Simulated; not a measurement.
# Pb4LuAu, a composed functional: a self-consistent calculation at fixed positions

Program: an electronic-structure code (development build), plane waves with its own PAW datasets. The cell is a crystal's, with a point defect. It was generated, and needn't be a real material.

## Input

Lengths are in Å, energies in eV and positions fractional. Keys for the starting density, mixing and convergence are left out.

```yaml
crystal:
  lattice:
    - [-0.051067, 0.074329, 5.60432]
    - [3.589596, -3.573761, 2.720958]
    - [3.533502, 3.4666, -2.787096]
  atoms:
    - { symbol: Pb, position: [0.670606, 0.503181, 0.823383] }
    - { symbol: Pb, position: [0.160544, 0.170345, 0.474599] }
    - { symbol: Pb, position: [0.342572, 0.504502, 0.198879] }
    - { symbol: Pb, position: [0.843308, 0.813, 0.493262] }
    - { symbol: Lu, position: [0.261656, 0.996072, 0.990531] }
    - { symbol: Au, position: [0.774718, 0.982717, 0.020013] }
kpoints:
  mp_grid: { grid: [4, 4, 4], shift: [0.5, 0.5, 0.5] }
magnetization:
  spin_polarized: false
scf:
  occupations: { method: fermi_dirac }
  lower_state_search: "off"
hamiltonian:
  pseudopotentials: { kind: paw }
  xc:
    exchange: { pbe: { weight: 1.0, kappa: 0.62, mu: 0.1716 } }
    correlation: pbe
basis:
  ecutwfc: 420
```

## Result

- Free energy: -75002.9055 eV per cell, -12500.4843 eV per atom (its zero depends on the PAW datasets)
- Energy extrapolated to zero smearing: -75002.8535 eV per cell
- Valence electrons: 100
- k-points at the start of the run: 32
- Spin: not polarised

Electrons near each atom are the smooth valence density's integral over a sphere (radii in Å: Pb 1.40, Lu 1.40, Au 1.40). The spheres may overlap, only waves up to 11 Å⁻¹ are summed, and the values aren't ionic charges.

| Atom | Electrons |
|---|---|
| Pb 1 | 12.10 |
| Pb 2 | 12.13 |
| Pb 3 | 12.10 |
| Pb 4 | 12.12 |
| Lu 5 | 23.15 |
| Au 6 | 18.01 |

Long-wave Fourier components of the smooth valence density, as its integral over the cell times exp(-iG·r), in electrons:

| h k l | d, Å | Re | Im |
|---|---|---|---|
| 0 1 0 | 5.108 | 24.9 | 3.27 |
| 0 0 1 | 4.958 | 23.6 | -3.45 |
| 1 0 0 | 4.458 | 1.41 | -5.38 |
| 1 0 -1 | 4.441 | -0.11 | -3.90 |
| 1 1 0 | 4.365 | -0.39 | -6.64 |
| 1 1 -1 | 4.345 | -3.86 | -6.23 |
| 0 1 1 | 3.560 | 17.1 | 0.67 |
| 0 1 -1 | 3.555 | 18.4 | 2.48 |
| 1 -1 0 | 2.830 | 22.3 | -6.76 |
| 1 -1 -1 | 2.827 | -23.2 | -3.45 |
| 2 1 -1 | 2.801 | 0.49 | 2.27 |
| 1 0 1 | 2.760 | -18.6 | -5.05 |
| 1 2 0 | 2.760 | -21.6 | -6.09 |
| 1 2 -1 | 2.753 | 18.0 | -5.85 |

This state isn't known to be the ground state.
